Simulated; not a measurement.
# H4Ca8Ge4, PBE: a self-consistent calculation at fixed positions

Program: an electronic-structure code (development build), plane waves with its own PAW datasets. The cell is a known structure type with other elements put in, at an estimated volume. It was generated, and needn't be a real material.

## Input

Lengths are in Å, energies in eV and positions fractional. Keys for the starting density, mixing and convergence are left out.

```yaml
crystal:
  lattice:
    - [0.0, 5.229248, 5.229248]
    - [5.229248, 0.0, 5.229248]
    - [5.229248, 5.229248, 0.0]
  atoms:
    - { symbol: H, position: [0.0, 0.0, 0.0] }
    - { symbol: H, position: [0.5, 0.0, 0.0] }
    - { symbol: H, position: [0.0, 0.0, 0.5] }
    - { symbol: H, position: [0.0, 0.5, 0.0] }
    - { symbol: Ca, position: [0.25, 0.25, 0.25] }
    - { symbol: Ca, position: [0.25, 0.75, 0.75] }
    - { symbol: Ca, position: [0.25, 0.25, 0.75] }
    - { symbol: Ca, position: [0.75, 0.25, 0.75] }
    - { symbol: Ca, position: [0.75, 0.25, 0.25] }
    - { symbol: Ca, position: [0.75, 0.75, 0.75] }
    - { symbol: Ca, position: [0.25, 0.75, 0.25] }
    - { symbol: Ca, position: [0.75, 0.75, 0.25] }
    - { symbol: Ge, position: [0.5, 0.5, 0.5] }
    - { symbol: Ge, position: [0.0, 0.5, 0.5] }
    - { symbol: Ge, position: [0.5, 0.5, 0.0] }
    - { symbol: Ge, position: [0.5, 0.0, 0.5] }
kpoints:
  mp_grid: { grid: [3, 3, 3], shift: [0.0, 0.0, 0.0] }
magnetization:
  spin_polarized: false
scf:
  occupations: { method: tetrahedron }
  lower_state_search: "off"
hamiltonian:
  pseudopotentials: { kind: paw }
  xc: pbe
basis:
  ecutwfc: 420
```

## Result

- Free energy: -31777.9090 eV per cell, -1986.1193 eV per atom (its zero depends on the PAW datasets)
- Valence electrons: 140
- k-points at the start of the run: 4
- Spin: not polarised

Electrons near each atom are the smooth valence density's integral over a sphere (radii in Å: H 0.66, Ca 1.40, Ge 1.40). The spheres may overlap, only waves up to 11 Å⁻¹ are summed, and the values aren't ionic charges.

| Atom | Electrons |
|---|---|
| H 1 | 0.61 |
| H 2 | 0.61 |
| H 3 | 0.61 |
| H 4 | 0.61 |
| Ca 5 | 8.69 |
| Ca 6 | 8.69 |
| Ca 7 | 8.69 |
| Ca 8 | 8.69 |
| Ca 9 | 8.69 |
| Ca 10 | 8.69 |
| Ca 11 | 8.69 |
| Ca 12 | 8.69 |
| Ge 13 | 13.33 |
| Ge 14 | 13.33 |
| Ge 15 | 13.33 |
| Ge 16 | 13.33 |

Long-wave Fourier components of the smooth valence density, as its integral over the cell times exp(-iG·r), in electrons:

| h k l | d, Å | Re | Im |
|---|---|---|---|
| 0 0 1 | 6.038 | -23.8 | 0.00 |
| 0 1 0 | 6.038 | -23.8 | 0.00 |
| 1 0 0 | 6.038 | -23.8 | 0.00 |
| 1 1 1 | 6.038 | 23.8 | 0.00 |
| 1 2 1 | 3.698 | 0.39 | 0.00 |
| 2 1 1 | 3.698 | 0.39 | 0.00 |
| 0 1 -1 | 3.698 | -0.39 | 0.00 |
| 1 0 -1 | 3.698 | -0.39 | 0.00 |
| 1 1 2 | 3.698 | 0.39 | 0.00 |
| 1 -1 0 | 3.698 | -0.39 | 0.00 |
| 0 1 2 | 3.153 | -18.4 | 0.00 |
| 0 2 1 | 3.153 | -18.4 | 0.00 |
| 1 0 2 | 3.153 | -18.4 | 0.00 |
| 1 1 -1 | 3.153 | 18.4 | 0.00 |

This state isn't known to be the ground state.
